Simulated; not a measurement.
# Bi2Cu2O8, PBEsol: a self-consistent calculation at fixed positions

Program: an electronic-structure code (development build), plane waves with its own PAW datasets. The cell is a known structure type with other elements put in, at an estimated volume. It was generated, and needn't be a real material.

## Input

Lengths are in Å, energies in eV and positions fractional. Keys for the starting density, mixing and convergence are left out.

```yaml
crystal:
  lattice:
    - [0.0, 5.17370551, 0.0]
    - [5.17370551, 0.0, 0.0]
    - [2.58685326, 2.58685326, -5.89120952]
  atoms:
    - { symbol: Bi, position: [0.875, 0.625, 0.75] }
    - { symbol: Bi, position: [0.125, 0.375, 0.25] }
    - { symbol: Cu, position: [0.375, 0.125, 0.75] }
    - { symbol: Cu, position: [0.625, 0.875, 0.25] }
    - { symbol: O, position: [0.7019, 0.3409, 0.5932] }
    - { symbol: O, position: [0.8409, 0.7049, 0.0932] }
    - { symbol: O, position: [0.2049, 0.0659, 0.5932] }
    - { symbol: O, position: [0.5659, 0.2019, 0.0932] }
    - { symbol: O, position: [0.2981, 0.6591, 0.4068] }
    - { symbol: O, position: [0.1591, 0.2951, 0.9068] }
    - { symbol: O, position: [0.7951, 0.9341, 0.4068] }
    - { symbol: O, position: [0.4341, 0.7981, 0.9068] }
kpoints:
  mp_grid: { grid: [4, 4, 3], shift: [0.0, 0.0, 0.0] }
magnetization:
  spin_polarized: false
scf:
  occupations: { method: fermi_dirac }
  lower_state_search: "off"
hamiltonian:
  pseudopotentials: { kind: paw }
  xc: pbesol
basis:
  ecutwfc: 420
```

## Result

- Free energy: -42131.0034 eV per cell, -3510.9170 eV per atom (its zero depends on the PAW datasets)
- Energy extrapolated to zero smearing: -42130.7710 eV per cell
- Valence electrons: 116
- k-points at the start of the run: 26
- Spin: not polarised

Electrons near each atom are the smooth valence density's integral over a sphere (radii in Å: Bi 1.40, Cu 1.40, O 0.95). The spheres may overlap, only waves up to 11 Å⁻¹ are summed, and the values aren't ionic charges.

| Atom | Electrons |
|---|---|
| Bi 1 | 12.48 |
| Bi 2 | 12.48 |
| Cu 3 | 20.66 |
| Cu 4 | 20.66 |
| O 5 | 5.54 |
| O 6 | 5.54 |
| O 7 | 5.54 |
| O 8 | 5.54 |
| O 9 | 5.54 |
| O 10 | 5.54 |
| O 11 | 5.54 |
| O 12 | 5.54 |

Long-wave Fourier components of the smooth valence density, as its integral over the cell times exp(-iG·r), in electrons:

| h k l | d, Å | Re | Im |
|---|---|---|---|
| 0 1 0 | 4.737 | 12.2 | 0.00 |
| 1 0 0 | 4.737 | -12.2 | 0.00 |
| 0 1 1 | 4.737 | 12.2 | 0.00 |
| 1 0 1 | 4.737 | 12.2 | 0.00 |
| 0 1 2 | 3.128 | -18.0 | 0.00 |
| 0 1 -1 | 3.128 | -18.0 | 0.00 |
| 1 0 2 | 3.128 | 18.0 | 0.00 |
| 1 0 -1 | 3.128 | -18.0 | 0.00 |
| 1 1 0 | 3.108 | -45.1 | 0.00 |
| 1 1 2 | 3.108 | 45.1 | 0.00 |
| 1 -1 1 | 3.108 | 45.1 | 0.00 |
| 1 -1 -1 | 3.108 | -45.1 | 0.00 |
| 0 0 2 | 2.946 | -30.0 | 0.00 |
| 0 2 1 | 2.587 | 21.6 | 0.00 |

This state isn't known to be the ground state.
